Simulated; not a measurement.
# BaO2H4, r2SCAN: a self-consistent calculation at fixed positions

Program: an electronic-structure code (development build), plane waves with its own PAW datasets. The system is an isolated atom, molecule or cluster in a periodic box.

## Input

Lengths are in Å, energies in eV and positions fractional. Keys for the starting density, mixing and convergence are left out.

```yaml
crystal:
  lattice:
    - [10.452585, 0.0, 0.0]
    - [0.0, 10.493156, 0.0]
    - [0.0, 0.0, 11.980841]
  atoms:
    - { symbol: Ba, position: [0.623441843, 0.604997439, 0.491524371] }
    - { symbol: O, position: [0.600981926, 0.406347223, 0.339980562] }
    - { symbol: H, position: [0.538552915, 0.338853486, 0.346991643] }
    - { symbol: H, position: [0.659831288, 0.379544713, 0.296777358] }
    - { symbol: O, position: [0.421532455, 0.595888881, 0.647997864] }
    - { symbol: H, position: [0.340168712, 0.537873718, 0.641885852] }
    - { symbol: H, position: [0.402770756, 0.661146514, 0.703222642] }
kpoints:
  mp_grid: { grid: [1, 1, 1], shift: [0.0, 0.0, 0.0] }
magnetization:
  spin_polarized: false
scf:
  occupations: { method: fermi_dirac }
  lower_state_search: "off"
hamiltonian:
  pseudopotentials: { kind: paw }
  xc: r2scan
basis:
  ecutwfc: 500
```

## Result

- Free energy: -7163.7646 eV per cell, -1023.3949 eV per atom (its zero depends on the PAW datasets)
- Energy extrapolated to zero smearing: -7163.7614 eV per cell
- Valence electrons: 26
- k-points at the start of the run: 1
- Spin: not polarised

Electrons near each atom are the smooth valence density's integral over a sphere (radii in Å: Ba 1.40, O 0.95, H 0.66). The spheres may overlap, only waves up to 11 Å⁻¹ are summed, and the values aren't ionic charges.

| Atom | Electrons |
|---|---|
| Ba 1 | 7.23 |
| O 2 | 6.12 |
| H 3 | 1.04 |
| H 4 | 1.41 |
| O 5 | 5.92 |
| H 6 | 0.85 |
| H 7 | 1.03 |

Long-wave Fourier components of the smooth valence density, as its integral over the cell times exp(-iG·r), in electrons:

| h k l | d, Å | Re | Im |
|---|---|---|---|
| 0 0 1 | 11.981 | -17.5 | -0.75 |
| 0 1 0 | 10.493 | -19.2 | 5.14 |
| 1 0 0 | 10.453 | -18.7 | 6.60 |
| 0 1 1 | 7.894 | 5.99 | -4.52 |
| 0 1 -1 | 7.894 | 19.8 | -5.39 |
| 1 0 1 | 7.876 | 19.5 | -5.32 |
| 1 0 -1 | 7.876 | 5.25 | -5.84 |
| 1 1 0 | 7.405 | 15.4 | -8.05 |
| 1 -1 0 | 7.405 | 12.7 | -1.18 |
| 1 1 1 | 6.299 | -8.57 | 6.83 |
| 1 1 -1 | 6.299 | -8.60 | 7.55 |
| 1 -1 1 | 6.299 | -21.0 | 0.78 |
| 1 -1 -1 | 6.299 | 1.16 | 0.47 |
| 0 0 2 | 5.990 | 1.42 | 0.40 |

This state isn't known to be the ground state.
